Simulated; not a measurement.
# Re2AlSi2, r2SCAN: a self-consistent calculation at fixed positions

Program: an electronic-structure code (development build), plane waves with its own PAW datasets. The cell is a known structure type with other elements put in, at an estimated volume. It was generated, and needn't be a real material.

## Input

Lengths are in Å, energies in eV and positions fractional. Keys for the starting density, mixing and convergence are left out.

```yaml
crystal:
  lattice:
    - [3.288876, 0.0, 0.0]
    - [1.644438, -6.220405, 0.0]
    - [0.0, 0.0, -3.260924]
  atoms:
    - { symbol: Re, position: [0.14491, 0.71018, 0.0] }
    - { symbol: Re, position: [0.85509, 0.28982, 0.0] }
    - { symbol: Al, position: [0.5, 0.0, 0.5] }
    - { symbol: Si, position: [0.2937, 0.4126, 0.5] }
    - { symbol: Si, position: [0.7063, 0.5874, 0.5] }
kpoints:
  mp_grid: { grid: [6, 3, 6], shift: [0.5, 0.0, 0.0] }
magnetization:
  spin_polarized: false
scf:
  occupations: { method: fermi_dirac }
  lower_state_search: "off"
hamiltonian:
  pseudopotentials: { kind: paw }
  xc: r2scan
basis:
  ecutwfc: 500
```

## Result

- Free energy: -23575.6828 eV per cell, -4715.1366 eV per atom (its zero depends on the PAW datasets)
- Energy extrapolated to zero smearing: -23575.6204 eV per cell
- Valence electrons: 41
- k-points at the start of the run: 36
- Spin: not polarised

Electrons near each atom are the smooth valence density's integral over a sphere (radii in Å: Re 1.40, Al 1.40, Si 1.40). The spheres may overlap, only waves up to 11 Å⁻¹ are summed, and the values aren't ionic charges.

| Atom | Electrons |
|---|---|
| Re 1 | 14.10 |
| Re 2 | 14.10 |
| Al 3 | 2.14 |
| Si 4 | 5.25 |
| Si 5 | 5.25 |

Long-wave Fourier components of the smooth valence density, as its integral over the cell times exp(-iG·r), in electrons:

| h k l | d, Å | Re | Im |
|---|---|---|---|
| 0 1 0 | 6.220 | -9.44 | 0.00 |
| 0 0 1 | 3.261 | 14.7 | 0.00 |
| 1 0 0 | 3.180 | 9.48 | 0.00 |
| 1 1 0 | 3.180 | 9.48 | 0.00 |
| 0 2 0 | 3.110 | -13.3 | 0.00 |
| 0 1 1 | 2.888 | -2.57 | 0.00 |
| 0 1 -1 | 2.888 | -2.57 | 0.00 |
| 1 2 0 | 2.577 | -11.9 | 0.00 |
| 1 -1 0 | 2.577 | -11.9 | 0.00 |
| 1 0 1 | 2.276 | 7.12 | 0.00 |
| 1 0 -1 | 2.276 | 7.12 | 0.00 |
| 1 1 1 | 2.276 | 7.12 | 0.00 |
| 1 1 -1 | 2.276 | 7.12 | 0.00 |
| 0 2 1 | 2.251 | -10.1 | 0.00 |

This state isn't known to be the ground state.
